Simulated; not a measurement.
# F4Y4, r2SCAN: a self-consistent calculation at fixed positions

Program: an electronic-structure code (development build), plane waves with its own PAW datasets. The cell is a known structure type with other elements put in, at an estimated volume. It was generated, and needn't be a real material.

## Input

Lengths are in Å, energies in eV and positions fractional. Keys for the starting density, mixing and convergence are left out.

```yaml
crystal:
  lattice:
    - [5.040883, 0.0, 0.0]
    - [0.0, 5.928735, 0.0]
    - [0.0, 0.0, 5.047494]
  atoms:
    - { symbol: F, position: [0.25, 0.86, 0.67] }
    - { symbol: F, position: [0.75, 0.86, 0.33] }
    - { symbol: "Y", position: [0.25, 0.4877, 0.7348] }
    - { symbol: "Y", position: [0.75, 0.4877, 0.2652] }
    - { symbol: "Y", position: [0.25, 0.0, 0.2425] }
    - { symbol: "Y", position: [0.75, 0.0, 0.7575] }
    - { symbol: F, position: [0.25, 0.52, 0.2] }
    - { symbol: F, position: [0.75, 0.52, 0.8] }
kpoints:
  mp_grid: { grid: [4, 3, 4], shift: [0.5, 0.0, 0.5] }
magnetization:
  spin_polarized: false
scf:
  occupations: { method: fermi_dirac }
  lower_state_search: "off"
hamiltonian:
  pseudopotentials: { kind: paw }
  xc: r2scan
basis:
  ecutwfc: 500
```

## Result

- Free energy: -18685.0710 eV per cell, -2335.6339 eV per atom (its zero depends on the PAW datasets)
- Energy extrapolated to zero smearing: -18684.9879 eV per cell
- Valence electrons: 72
- k-points at the start of the run: 8
- Spin: not polarised

Electrons near each atom are the smooth valence density's integral over a sphere (radii in Å: F 0.96, Y 1.40). The spheres may overlap, only waves up to 11 Å⁻¹ are summed, and the values aren't ionic charges.

| Atom | Electrons |
|---|---|
| F 1 | 6.76 |
| F 2 | 6.76 |
| Y 3 | 8.87 |
| Y 4 | 8.87 |
| Y 5 | 8.82 |
| Y 6 | 8.82 |
| F 7 | 6.73 |
| F 8 | 6.73 |

Long-wave Fourier components of the smooth valence density, as its integral over the cell times exp(-iG·r), in electrons:

| h k l | d, Å | Re | Im |
|---|---|---|---|
| 0 1 0 | 5.929 | -4.44 | 9.78 |
| 0 0 1 | 5.048 | -2.91 | 0.00 |
| 0 1 1 | 3.843 | -5.42 | -3.82 |
| 0 1 -1 | 3.843 | -5.42 | -3.82 |
| 1 0 1 | 3.567 | -0.76 | 0.00 |
| 1 0 -1 | 3.567 | 0.76 | 0.00 |
| 1 1 1 | 3.056 | -4.75 | 5.27 |
| 1 1 -1 | 3.056 | 4.75 | -5.27 |
| 1 -1 1 | 3.056 | -4.75 | -5.27 |
| 1 -1 -1 | 3.056 | 4.75 | 5.27 |
| 0 2 0 | 2.964 | 28.7 | 9.33 |
| 0 2 1 | 2.556 | 3.54 | -5.75 |
| 0 2 -1 | 2.556 | 3.54 | -5.75 |
| 0 0 2 | 2.524 | -29.5 | 0.00 |

This state isn't known to be the ground state.
